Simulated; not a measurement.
# As4Te6, r2SCAN: a self-consistent calculation at fixed positions

Program: an electronic-structure code (development build), plane waves with its own PAW datasets. The cell is strained, with displaced atoms. It was generated, and needn't be a real material.

## Input

Lengths are in Å, energies in eV and positions fractional. Keys for the starting density, mixing and convergence are left out.

```yaml
crystal:
  lattice:
    - [0.020849, 4.050909, -0.020494]
    - [7.213611, -1.988253, 0.020003]
    - [0.877756, 0.054739, -9.869983]
  atoms:
    - { symbol: As, position: [0.603612, 0.226739, 0.563119] }
    - { symbol: As, position: [0.38998, 0.786111, 0.449213] }
    - { symbol: As, position: [0.188422, 0.406289, 0.849458] }
    - { symbol: As, position: [0.784674, 0.595578, 0.145035] }
    - { symbol: Te, position: [0.03881, 0.070855, 0.716183] }
    - { symbol: Te, position: [0.946938, 0.949369, 0.288706] }
    - { symbol: Te, position: [0.774843, 0.555863, 0.665909] }
    - { symbol: Te, position: [0.223162, 0.445626, 0.351886] }
    - { symbol: Te, position: [0.359873, 0.738988, 0.960462] }
    - { symbol: Te, position: [0.640351, 0.256241, 0.040747] }
kpoints:
  mp_grid: { grid: [5, 3, 2], shift: [0.5, 0.5, 0.0] }
magnetization:
  spin_polarized: false
scf:
  occupations: { method: fermi_dirac, width: 0.0112 }
  lower_state_search: "off"
hamiltonian:
  pseudopotentials: { kind: paw }
  xc: r2scan
basis:
  ecutwfc: 500
```

## Result

- Free energy: -61427.0155 eV per cell, -6142.7015 eV per atom (its zero depends on the PAW datasets)
- Energy extrapolated to zero smearing: -61427.0155 eV per cell
- Valence electrons: 156
- k-points at the start of the run: 16
- Spin: not polarised

Electrons near each atom are the smooth valence density's integral over a sphere (radii in Å: As 1.40, Te 1.40). The spheres may overlap, only waves up to 11 Å⁻¹ are summed, and the values aren't ionic charges.

| Atom | Electrons |
|---|---|
| As 1 | 13.86 |
| As 2 | 13.79 |
| As 3 | 13.86 |
| As 4 | 13.78 |
| Te 5 | 14.07 |
| Te 6 | 14.01 |
| Te 7 | 14.07 |
| Te 8 | 14.03 |
| Te 9 | 14.04 |
| Te 10 | 14.04 |

Long-wave Fourier components of the smooth valence density, as its integral over the cell times exp(-iG·r), in electrons:

| h k l | d, Å | Re | Im |
|---|---|---|---|
| 0 0 1 | 9.871 | -3.84 | 2.24 |
| 0 1 0 | 7.196 | -19.7 | -1.67 |
| 0 1 1 | 6.072 | 5.61 | -1.18 |
| 0 1 -1 | 5.588 | -26.7 | 2.50 |
| 0 0 2 | 4.935 | 1.42 | -0.04 |
| 0 1 2 | 4.246 | -13.6 | 2.15 |
| 0 1 -2 | 3.914 | 7.04 | 1.81 |
| 1 0 0 | 3.909 | -0.20 | 1.21 |
| 1 -1 0 | 3.890 | -0.83 | 2.29 |
| 1 0 1 | 3.676 | 4.76 | 2.96 |
| 1 -1 -1 | 3.636 | -3.06 | 1.02 |
| 1 -1 1 | 3.602 | -2.63 | -1.89 |
| 0 2 0 | 3.598 | -1.75 | -1.17 |
| 1 0 -1 | 3.593 | -4.24 | 0.66 |

This state isn't known to be the ground state.
